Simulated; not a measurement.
# CoCl, r2SCAN: a self-consistent calculation at fixed positions

Program: an electronic-structure code (development build), plane waves with its own PAW datasets. The cell is a known structure type with other elements put in, at an estimated volume. It was generated, and needn't be a real material.

## Input

Lengths are in Å, energies in eV and positions fractional. Keys for the starting density, mixing and convergence are left out.

```yaml
crystal:
  lattice:
    - [0.0, 2.6924725, 2.6924725]
    - [2.6924725, 0.0, 2.6924725]
    - [2.6924725, 2.6924725, 0.0]
  atoms:
    - { symbol: Co, position: [0.0, 0.0, 0.0] }
    - { symbol: Cl, position: [0.25, 0.25, 0.25] }
kpoints:
  mp_grid: { grid: [6, 6, 6], shift: [0.0, 0.0, 0.0] }
magnetization:
  spin_polarized: false
scf:
  occupations: { method: methfessel_paxton, width: 0.0706 }
  lower_state_search: "off"
hamiltonian:
  pseudopotentials: { kind: paw }
  xc: r2scan
basis:
  ecutwfc: 500
```

## Result

- Free energy: -6214.1244 eV per cell, -3107.0622 eV per atom (its zero depends on the PAW datasets)
- Energy extrapolated to zero smearing: -6214.1239 eV per cell
- Valence electrons: 24
- k-points at the start of the run: 16
- Spin: not polarised

Electrons near each atom are the smooth valence density's integral over a sphere (radii in Å: Co 1.39, Cl 1.28). The spheres may overlap, only waves up to 11 Å⁻¹ are summed, and the values aren't ionic charges.

| Atom | Electrons |
|---|---|
| Co 1 | 16.49 |
| Cl 2 | 6.34 |

Long-wave Fourier components of the smooth valence density, as its integral over the cell times exp(-iG·r), in electrons:

| h k l | d, Å | Re | Im |
|---|---|---|---|
| 0 0 1 | 3.109 | 12.8 | -3.61 |
| 0 1 0 | 3.109 | 12.8 | -3.61 |
| 1 0 0 | 3.109 | 12.8 | -3.61 |
| 1 1 1 | 3.109 | 12.8 | 3.61 |
| 0 1 1 | 2.692 | 9.02 | 0.00 |
| 1 0 1 | 2.692 | 9.02 | 0.00 |
| 1 1 0 | 2.692 | 9.02 | 0.00 |
| 0 1 -1 | 1.904 | 10.4 | 0.00 |
| 1 0 -1 | 1.904 | 10.4 | 0.00 |
| 1 1 2 | 1.904 | 10.4 | 0.00 |
| 1 2 1 | 1.904 | 10.4 | 0.00 |
| 1 -1 0 | 1.904 | 10.4 | 0.00 |
| 2 1 1 | 1.904 | 10.4 | 0.00 |
| 0 1 2 | 1.624 | 7.89 | 0.45 |

This state isn't known to be the ground state.
